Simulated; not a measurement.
# O6TiRb2K, r2SCAN +U: a self-consistent calculation at fixed positions

Program: an electronic-structure code (development build), plane waves with its own PAW datasets. The cell is a known structure type with other elements put in, at an estimated volume. It was generated, and needn't be a real material.

## Input

Lengths are in Å, energies in eV and positions fractional. Keys for the starting density, mixing and convergence are left out.

```yaml
crystal:
  lattice:
    - [0.0, 4.316537, 4.316537]
    - [4.316537, 0.0, 4.316537]
    - [4.316537, 4.316537, 0.0]
  atoms:
    - { symbol: O, position: [0.7807, 0.2193, 0.2193] }
    - { symbol: O, position: [0.2193, 0.7807, 0.2193] }
    - { symbol: O, position: [0.2193, 0.7807, 0.7807] }
    - { symbol: O, position: [0.7807, 0.2193, 0.7807] }
    - { symbol: O, position: [0.2193, 0.2193, 0.7807] }
    - { symbol: O, position: [0.7807, 0.7807, 0.2193] }
    - { symbol: Ti, position: [0.0, 0.0, 0.0], spin: 1.0 }
    - { symbol: Rb, position: [0.25, 0.25, 0.25] }
    - { symbol: Rb, position: [0.75, 0.75, 0.75] }
    - { symbol: K, position: [0.5, 0.5, 0.5] }
kpoints:
  mp_grid: { grid: [4, 4, 4], shift: [0.0, 0.0, 0.0] }
magnetization:
  spin_polarized: true
  magnetic_field: 391.5
scf:
  occupations: { method: tetrahedron }
hamiltonian:
  pseudopotentials: { kind: paw }
  xc: r2scan
  hubbard:
    projectors: all-electron-ortho-atomic
    sites: [{ species: Ti, l: d, u_eff: 1.7 }]
basis:
  ecutwfc: 500
```

## Result

- Free energy: -14010.3714 eV per cell, -1401.0371 eV per atom (its zero depends on the PAW datasets)
- Valence electrons: 75
- k-points at the start of the run: 36 (the crystal's symmetry wasn't imposed)
- Spin: collinear
- Total spin moment of the cell: about 5.0 μB

Electrons near each atom are the smooth valence density's integral over a sphere (radii in Å: O 0.95, Ti 1.40, Rb 1.40, K 1.40). The spheres may overlap, only waves up to 11 Å⁻¹ are summed, and the values aren't ionic charges. The spin moments are the program's own, from other spheres that don't overlap.

| Atom | Electrons | Spin moment, μB |
|---|---|---|
| O 1 | 5.53 | 0.67 |
| O 2 | 5.49 | 0.81 |
| O 3 | 5.53 | 0.67 |
| O 4 | 5.49 | 0.81 |
| O 5 | 5.49 | 0.81 |
| O 6 | 5.49 | 0.81 |
| Ti 7 | 12.62 | -0.18 |
| Rb 8 | 7.48 | 0.00 |
| Rb 9 | 7.48 | 0.00 |
| K 10 | 8.09 | 0.01 |

Eigenvalues of the Hubbard occupation matrices (spin up; spin down):

- Ti 7 3d: 0.14 0.14 0.14 0.27 0.28; 0.20 0.24 0.24 0.32 0.33

Long-wave Fourier components of the smooth valence density, as its integral over the cell times exp(-iG·r), in electrons:

| h k l | d, Å | Re | Im |
|---|---|---|---|
| 0 0 1 | 4.984 | 8.72 | 0.00 |
| 0 1 0 | 4.984 | 8.72 | 0.00 |
| 1 0 0 | 4.984 | 8.72 | 0.00 |
| 1 1 1 | 4.984 | 8.72 | 0.00 |
| 0 1 1 | 4.316 | 14.9 | 0.00 |
| 1 0 1 | 4.316 | 15.0 | 0.00 |
| 1 1 0 | 4.316 | 15.0 | 0.00 |
| 0 1 -1 | 3.052 | 13.5 | 0.00 |
| 1 0 -1 | 3.052 | 13.2 | 0.00 |
| 1 1 2 | 3.052 | 13.2 | 0.00 |
| 1 2 1 | 3.052 | 13.2 | 0.00 |
| 1 -1 0 | 3.052 | 13.2 | 0.00 |
| 2 1 1 | 3.052 | 13.5 | 0.00 |
| 0 1 2 | 2.603 | 0.61 | 0.00 |

This state isn't known to be the ground state.
